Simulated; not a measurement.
# O4I2Bi2Ba2, r2SCAN: a self-consistent calculation at fixed positions

Program: an electronic-structure code (development build), plane waves with its own PAW datasets. The cell is strained, with displaced atoms. It was generated, and needn't be a real material.

## Input

Lengths are in Å, energies in eV and positions fractional. Keys for the starting density, mixing and convergence are left out.

```yaml
crystal:
  lattice:
    - [6.157034, -0.017989, 0.026202]
    - [3.099367, -7.215917, -0.008928]
    - [-0.025214, -0.01829, -5.952361]
  atoms:
    - { symbol: O, position: [0.25011, 0.020874, 0.009038] }
    - { symbol: O, position: [0.758762, 0.992717, 0.502753] }
    - { symbol: O, position: [0.75763, 0.993374, 0.000902] }
    - { symbol: O, position: [0.252809, 0.997932, 0.501293] }
    - { symbol: I, position: [0.753833, 0.507778, 0.747858] }
    - { symbol: I, position: [0.265565, 0.483732, 0.248673] }
    - { symbol: Bi, position: [0.068684, 0.855435, 0.764037] }
    - { symbol: Bi, position: [0.935885, 0.136565, 0.264976] }
    - { symbol: Ba, position: [0.388327, 0.205399, 0.767923] }
    - { symbol: Ba, position: [0.602887, 0.785914, 0.243588] }
kpoints:
  mp_grid: { grid: [3, 3, 3], shift: [0.5, 0.5, 0.5] }
magnetization:
  spin_polarized: false
scf:
  occupations: { method: fermi_dirac }
  lower_state_search: "off"
hamiltonian:
  pseudopotentials: { kind: paw }
  xc: r2scan
basis:
  ecutwfc: 500
```

## Result

- Free energy: -54090.0011 eV per cell, -5409.0001 eV per atom (its zero depends on the PAW datasets)
- Energy extrapolated to zero smearing: -54090.0011 eV per cell
- Valence electrons: 108
- k-points at the start of the run: 14
- Spin: not polarised

Electrons near each atom are the smooth valence density's integral over a sphere (radii in Å: O 0.95, I 1.40, Bi 1.40, Ba 1.40). The spheres may overlap, only waves up to 11 Å⁻¹ are summed, and the values aren't ionic charges.

| Atom | Electrons |
|---|---|
| O 1 | 5.62 |
| O 2 | 5.59 |
| O 3 | 5.61 |
| O 4 | 5.60 |
| I 5 | 15.14 |
| I 6 | 15.14 |
| Bi 7 | 12.53 |
| Bi 8 | 12.57 |
| Ba 9 | 7.40 |
| Ba 10 | 7.37 |

Long-wave Fourier components of the smooth valence density, as the integral over the cell of the density times exp(-iG·r), in electrons:

| h k l | d, Å | Re | Im |
|---|---|---|---|
| 0 1 0 | 7.207 | 13.1 | -0.50 |
| 0 0 1 | 5.952 | 0.94 | -0.24 |
| 1 1 0 | 5.674 | 8.30 | -0.30 |
| 1 0 0 | 5.650 | 10.3 | -0.58 |
| 0 1 1 | 4.603 | -7.01 | -0.09 |
| 0 1 -1 | 4.575 | 7.35 | 0.62 |
| 1 0 -1 | 4.119 | 10.1 | -2.90 |
| 1 1 -1 | 4.118 | -10.9 | 2.62 |
| 1 1 1 | 4.096 | 8.10 | 0.08 |
| 1 0 1 | 4.077 | -11.3 | 0.34 |
| 1 2 0 | 3.799 | 8.93 | 0.59 |
| 1 -1 0 | 3.777 | 13.2 | -0.45 |
| 0 2 0 | 3.603 | 31.3 | 0.30 |
| 1 -1 -1 | 3.204 | -43.1 | 1.12 |

This state isn't known to be the ground state.
